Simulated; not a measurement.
# Tm4Re2Pd4, PBE: a self-consistent calculation at fixed positions

Program: an electronic-structure code (development build), plane waves with its own PAW datasets. The cell is a known structure type with other elements put in, then strained and with its atoms displaced. It was generated, and needn't be a real material.

## Input

Lengths are in Å, energies in eV and positions fractional. Keys for the starting density, mixing and convergence are left out.

```yaml
crystal:
  lattice:
    - [7.030186, 0.024883, -0.055536]
    - [0.024883, 7.223218, -0.020882]
    - [-0.025886, -0.009733, 3.350016]
  atoms:
    - { symbol: Tm, position: [0.170554, 0.673293, 0.514946], spin: 2.0 }
    - { symbol: Tm, position: [0.318637, 0.182935, 0.524128], spin: 2.0 }
    - { symbol: Tm, position: [0.826359, 0.320926, 0.515056], spin: 2.0 }
    - { symbol: Tm, position: [0.669517, 0.837308, 0.502109], spin: 2.0 }
    - { symbol: Re, position: [0.013762, 0.995329, 0.010143], spin: 2.0 }
    - { symbol: Re, position: [0.492885, 0.50759, 0.002144], spin: 2.0 }
    - { symbol: Pd, position: [0.360529, 0.86583, 0.037144], spin: 1.0 }
    - { symbol: Pd, position: [0.114395, 0.378292, 0.022097], spin: 1.0 }
    - { symbol: Pd, position: [0.624744, 0.116276, 0.010053], spin: 1.0 }
    - { symbol: Pd, position: [0.874574, 0.626982, 0.024335], spin: 1.0 }
kpoints:
  mp_grid: { grid: [3, 3, 5], shift: [0.0, 0.5, 0.0] }
magnetization:
  spin_polarized: true
scf:
  occupations: { method: fermi_dirac }
hamiltonian:
  pseudopotentials: { kind: paw }
  xc: pbe
basis:
  ecutwfc: 420
```

## Result

- Free energy: -101272.1334 eV per cell, -10127.2133 eV per atom (its zero depends on the PAW datasets)
- Energy extrapolated to zero smearing: -101271.6373 eV per cell
- Valence electrons: 194
- k-points at the start of the run: 23
- Spin: collinear
- Total spin moment of the cell: about 7.2 μB

Electrons near each atom are the smooth valence density's integral over a sphere (radii in Å: Tm 1.40, Re 1.40, Pd 1.40). The spheres may overlap, only waves up to 11 Å⁻¹ are summed, and the values aren't ionic charges. The spin moments are the program's own, from other spheres that don't overlap.

| Atom | Electrons | Spin moment, μB |
|---|---|---|
| Tm 1 | 21.35 | 1.49 |
| Tm 2 | 21.23 | 1.50 |
| Tm 3 | 21.23 | 1.50 |
| Tm 4 | 21.25 | 1.50 |
| Re 5 | 13.53 | 0.43 |
| Re 6 | 13.47 | 0.42 |
| Pd 7 | 17.79 | 0.05 |
| Pd 8 | 17.86 | 0.04 |
| Pd 9 | 17.75 | 0.04 |
| Pd 10 | 17.76 | 0.04 |

Long-wave Fourier components of the smooth valence density, as its integral over the cell times exp(-iG·r), in electrons:

| h k l | d, Å | Re | Im |
|---|---|---|---|
| 0 1 0 | 7.223 | 0.61 | 1.14 |
| 1 0 0 | 7.029 | 2.58 | -2.46 |
| 1 1 0 | 5.055 | -21.7 | 0.55 |
| 1 -1 0 | 5.020 | -24.4 | 2.59 |
| 0 2 0 | 3.611 | -20.6 | 1.33 |
| 2 0 0 | 3.515 | -21.1 | -2.78 |
| 0 0 1 | 3.350 | 1.66 | -2.21 |
| 1 2 0 | 3.221 | -13.2 | 3.03 |
| 1 -2 0 | 3.203 | 11.3 | 2.52 |
| 2 1 0 | 3.169 | 9.71 | -4.00 |
| 2 -1 0 | 3.152 | -16.4 | -5.45 |
| 0 1 -1 | 3.045 | -4.50 | 3.22 |
| 1 0 -1 | 3.042 | 0.13 | -0.45 |
| 0 1 1 | 3.032 | 3.02 | 2.01 |

This state isn't known to be the ground state. An open f shell has many self-consistent states, and a run often ends in a higher one.
